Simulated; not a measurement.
# VTl3K, r2SCAN: a self-consistent calculation at fixed positions

Program: an electronic-structure code (development build), plane waves with its own PAW datasets. The cell is a known structure type with other elements put in, at an estimated volume. It was generated, and needn't be a real material.

## Input

Lengths are in Å, energies in eV and positions fractional. Keys for the starting density, mixing and convergence are left out.

```yaml
crystal:
  lattice:
    - [4.83295, 0.0, 0.0]
    - [0.0, 4.83295, 0.0]
    - [0.0, 0.0, 4.83295]
  atoms:
    - { symbol: V, position: [0.5, 0.5, 0.5] }
    - { symbol: Tl, position: [0.5, 0.5, 0.0] }
    - { symbol: Tl, position: [0.0, 0.5, 0.5] }
    - { symbol: Tl, position: [0.5, 0.0, 0.5] }
    - { symbol: K, position: [0.0, 0.0, 0.0] }
kpoints:
  mp_grid: { grid: [4, 4, 4], shift: [0.0, 0.0, 0.0] }
magnetization:
  spin_polarized: false
scf:
  occupations: { method: fermi_dirac }
  lower_state_search: "off"
hamiltonian:
  pseudopotentials: { kind: paw }
  xc: r2scan
basis:
  ecutwfc: 500
```

## Result

- Free energy: -38832.2296 eV per cell, -7766.4459 eV per atom (its zero depends on the PAW datasets)
- Energy extrapolated to zero smearing: -38832.1711 eV per cell
- Valence electrons: 61
- k-points at the start of the run: 10
- Spin: not polarised

Electrons near each atom are the smooth valence density's integral over a sphere (radii in Å: V 1.40, Tl 1.40, K 1.40). The spheres may overlap, only waves up to 11 Å⁻¹ are summed, and the values aren't ionic charges.

| Atom | Electrons |
|---|---|
| V 1 | 13.05 |
| Tl 2 | 11.64 |
| Tl 3 | 11.64 |
| Tl 4 | 11.64 |
| K 5 | 7.91 |

Long-wave Fourier components of the smooth valence density, as its integral over the cell times exp(-iG·r), in electrons:

| h k l | d, Å | Re | Im |
|---|---|---|---|
| 0 0 1 | 4.833 | -14.0 | 0.00 |
| 0 1 0 | 4.833 | -14.0 | 0.00 |
| 1 0 0 | 4.833 | -14.0 | 0.00 |
| 0 1 1 | 3.417 | 6.90 | 0.00 |
| 0 1 -1 | 3.417 | 6.90 | 0.00 |
| 1 0 1 | 3.417 | 6.90 | 0.00 |
| 1 0 -1 | 3.417 | 6.90 | 0.00 |
| 1 1 0 | 3.417 | 6.90 | 0.00 |
| 1 -1 0 | 3.417 | 6.90 | 0.00 |
| 1 1 1 | 2.790 | 15.9 | 0.00 |
| 1 1 -1 | 2.790 | 15.9 | 0.00 |
| 1 -1 1 | 2.790 | 15.9 | 0.00 |
| 1 -1 -1 | 2.790 | 15.9 | 0.00 |
| 0 0 2 | 2.417 | 26.5 | 0.00 |

This state isn't known to be the ground state.
